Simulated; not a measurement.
# Ga5Ta2Pd, revPBE: a self-consistent calculation at fixed positions

Program: an electronic-structure code (development build), plane waves with its own PAW datasets. The cell is a crystal's, with a point defect. It was generated, and needn't be a real material.

## Input

Lengths are in Å, energies in eV and positions fractional. Keys for the starting density, mixing and convergence are left out.

```yaml
crystal:
  lattice:
    - [-1.904583, 1.906434, 4.48077]
    - [3.803075, -0.000736, -0.00227]
    - [1.903111, 5.704506, -4.475122]
  atoms:
    - { symbol: Ga, position: [0.251841, 0.494857, 0.271468] }
    - { symbol: Ga, position: [0.71671, 0.495623, 0.766829] }
    - { symbol: Ta, position: [0.067031, 0.049314, 0.020594] }
    - { symbol: Ta, position: [0.526218, 0.023276, 0.485246] }
    - { symbol: Ga, position: [0.108141, 0.182309, 0.606435] }
    - { symbol: Ga, position: [0.646764, 0.185142, 0.156033] }
    - { symbol: Pd, position: [0.404195, 0.774435, 0.876616] }
    - { symbol: Ga, position: [0.861318, 0.728724, 0.358225] }
kpoints:
  mp_grid: { grid: [4, 5, 3], shift: [0.0, 0.0, 0.0] }
magnetization:
  spin_polarized: false
scf:
  occupations: { method: tetrahedron }
  lower_state_search: "off"
hamiltonian:
  pseudopotentials: { kind: paw }
  xc: revpbe
basis:
  ecutwfc: 420
```

## Result

- Free energy: -45796.1835 eV per cell, -5724.5229 eV per atom (its zero depends on the PAW datasets)
- Valence electrons: 109
- k-points at the start of the run: 31
- Spin: not polarised

Electrons near each atom are the smooth valence density's integral over a sphere (radii in Å: Ga 1.40, Ta 1.40, Pd 1.40). The spheres may overlap, only waves up to 11 Å⁻¹ are summed, and the values aren't ionic charges.

| Atom | Electrons |
|---|---|
| Ga 1 | 12.46 |
| Ga 2 | 12.14 |
| Ta 3 | 11.05 |
| Ta 4 | 11.27 |
| Ga 5 | 12.11 |
| Ga 6 | 12.35 |
| Pd 7 | 17.40 |
| Ga 8 | 12.37 |

Long-wave Fourier components of the smooth valence density, as its integral over the cell times exp(-iG·r), in electrons:

| h k l | d, Å | Re | Im |
|---|---|---|---|
| 0 0 1 | 7.001 | 1.12 | -2.76 |
| 1 0 0 | 4.701 | -6.51 | -0.79 |
| 1 0 -1 | 4.478 | -7.87 | 1.78 |
| 1 0 1 | 3.504 | -4.84 | -7.74 |
| 1 -1 -1 | 3.502 | -9.61 | 0.24 |
| 0 0 2 | 3.501 | -7.33 | 8.05 |
| 0 1 0 | 3.499 | 3.98 | 0.55 |
| 1 -1 0 | 3.344 | -0.91 | 3.56 |
| 0 1 1 | 3.341 | -2.60 | 3.72 |
| 1 0 -2 | 3.240 | 3.08 | 2.09 |
| 1 -1 -2 | 2.956 | 2.22 | 6.89 |
| 0 1 -1 | 2.954 | 4.26 | 3.34 |
| 1 -1 1 | 2.691 | -5.74 | 5.57 |
| 0 1 2 | 2.689 | -6.67 | -12.8 |

This state isn't known to be the ground state.
